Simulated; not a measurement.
# Te2Nb6, PBE: a self-consistent calculation at fixed positions

Program: an electronic-structure code (development build), plane waves with its own PAW datasets. The cell is disordered. It was generated, and needn't be a real material.

## Input

Lengths are in Å, energies in eV and positions fractional. Keys for the starting density, mixing and convergence are left out.

```yaml
crystal:
  lattice:
    - [5.4817, -1.041071, 0.535154]
    - [0.238956, 4.669863, -0.346096]
    - [-0.328555, -0.21304, 5.657107]
  atoms:
    - { symbol: Te, position: [0.720122, 0.477726, 0.558211] }
    - { symbol: Te, position: [0.670538, 0.498476, 0.094928] }
    - { symbol: Nb, position: [0.60652, 0.005288, 0.28641] }
    - { symbol: Nb, position: [0.099879, 0.810622, 0.702573] }
    - { symbol: Nb, position: [0.077332, 0.337554, 0.941601] }
    - { symbol: Nb, position: [0.058668, 0.84083, 0.229821] }
    - { symbol: Nb, position: [0.279346, 0.388824, 0.376519] }
    - { symbol: Nb, position: [0.561633, 0.04607, 0.797013] }
kpoints:
  mp_grid: { grid: [3, 4, 3], shift: [0.0, 0.5, 0.5] }
magnetization:
  spin_polarized: false
scf:
  occupations: { method: fermi_dirac }
  lower_state_search: "off"
hamiltonian:
  pseudopotentials: { kind: paw }
  xc: pbe
basis:
  ecutwfc: 420
```

## Result

- Free energy: -41266.4468 eV per cell, -5158.3059 eV per atom (its zero depends on the PAW datasets)
- Energy extrapolated to zero smearing: -41266.3133 eV per cell
- Valence electrons: 110
- k-points at the start of the run: 18
- Spin: not polarised

Electrons near each atom are the smooth valence density's integral over a sphere (radii in Å: Te 1.40, Nb 1.40). The spheres may overlap, only waves up to 11 Å⁻¹ are summed, and the values aren't ionic charges.

| Atom | Electrons |
|---|---|
| Te 1 | 14.66 |
| Te 2 | 14.84 |
| Nb 3 | 11.84 |
| Nb 4 | 11.70 |
| Nb 5 | 11.64 |
| Nb 6 | 11.70 |
| Nb 7 | 11.66 |
| Nb 8 | 11.60 |

Long-wave Fourier components of the smooth valence density, as its integral over the cell times exp(-iG·r), in electrons:

| h k l | d, Å | Re | Im |
|---|---|---|---|
| 0 0 1 | 5.631 | -0.16 | -6.96 |
| 1 0 0 | 5.546 | -1.10 | 9.93 |
| 0 1 0 | 4.614 | -9.28 | -2.30 |
| 1 0 1 | 4.012 | 5.07 | 4.90 |
| 1 0 -1 | 3.894 | 3.05 | -2.81 |
| 1 -1 0 | 3.815 | -4.02 | -17.9 |
| 0 1 -1 | 3.776 | 0.78 | -6.79 |
| 0 1 1 | 3.393 | 2.37 | -0.25 |
| 1 -1 1 | 3.334 | 1.48 | -5.23 |
| 1 1 0 | 3.328 | -1.15 | 2.58 |
| 1 -1 -1 | 3.008 | -3.44 | 15.9 |
| 1 1 -1 | 2.944 | -8.11 | -5.12 |
| 0 0 2 | 2.816 | -7.67 | -2.50 |
| 1 1 1 | 2.792 | 1.12 | -6.82 |

This state isn't known to be the ground state.
